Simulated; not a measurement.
# S2Yb2F2, a composed functional: a self-consistent calculation at fixed positions

Program: an electronic-structure code (development build), plane waves with its own PAW datasets. The cell is a known structure type with other elements put in, then strained and with its atoms displaced. It was generated, and needn't be a real material.

## Input

Lengths are in Å, energies in eV and positions fractional. Keys for the starting density, mixing and convergence are left out.

```yaml
crystal:
  lattice:
    - [3.900272, 0.00917, -0.007069]
    - [-1.942194, 3.377937, 0.00333]
    - [-1.962089, 1.122434, 8.03345]
  atoms:
    - { symbol: S, position: [0.411693, 0.622161, 0.184258] }
    - { symbol: S, position: [0.59667, 0.390655, 0.827401] }
    - { symbol: Yb, position: [0.507363, 0.538957, 0.498515] }
    - { symbol: F, position: [0.182204, 0.852402, 0.509933] }
    - { symbol: F, position: [0.819926, 0.17373, 0.476811] }
    - { symbol: Yb, position: [0.986676, 0.994761, 0.994561] }
kpoints:
  mp_grid: { grid: [5, 5, 3], shift: [0.0, 0.5, 0.0] }
magnetization:
  spin_polarized: false
scf:
  occupations: { method: fermi_dirac }
  lower_state_search: "off"
hamiltonian:
  pseudopotentials: { kind: paw }
  xc:
    exchange: { pbe: { weight: 1.0, kappa: 0.926, mu: 0.1937 } }
    correlation: pbe
basis:
  ecutwfc: 420
```

## Result

- Free energy: -30942.6852 eV per cell, -5157.1142 eV per atom (its zero depends on the PAW datasets)
- Energy extrapolated to zero smearing: -30942.4804 eV per cell
- Valence electrons: 74
- k-points at the start of the run: 38
- Spin: not polarised

Electrons near each atom are the smooth valence density's integral over a sphere (radii in Å: S 1.32, Yb 1.40, F 0.96). The spheres may overlap, only waves up to 11 Å⁻¹ are summed, and the values aren't ionic charges.

| Atom | Electrons |
|---|---|
| S 1 | 5.41 |
| S 2 | 5.47 |
| Yb 3 | 22.17 |
| F 4 | 6.78 |
| F 5 | 6.78 |
| Yb 6 | 22.09 |

Long-wave Fourier components of the smooth valence density, as its integral over the cell times exp(-iG·r), in electrons:

| h k l | d, Å | Re | Im |
|---|---|---|---|
| 0 0 1 | 8.030 | -8.82 | -0.20 |
| 0 0 2 | 4.015 | 44.9 | 3.02 |
| 1 0 0 | 3.351 | -0.47 | 2.37 |
| 0 1 0 | 3.350 | 1.95 | 4.46 |
| 1 -1 -1 | 3.341 | 0.82 | -3.04 |
| 1 0 -1 | 3.262 | 29.1 | 0.21 |
| 0 1 1 | 3.256 | 28.3 | -2.69 |
| 1 -1 0 | 3.245 | 29.1 | 3.77 |
| 0 1 -1 | 2.949 | 22.3 | -3.46 |
| 1 0 1 | 2.947 | 24.3 | 1.47 |
| 1 -1 -2 | 2.946 | 23.5 | 2.22 |
| 1 0 -2 | 2.774 | 10.7 | 0.89 |
| 0 1 2 | 2.768 | 12.2 | 4.54 |
| 1 -1 1 | 2.759 | 11.4 | -1.22 |

This state isn't known to be the ground state.
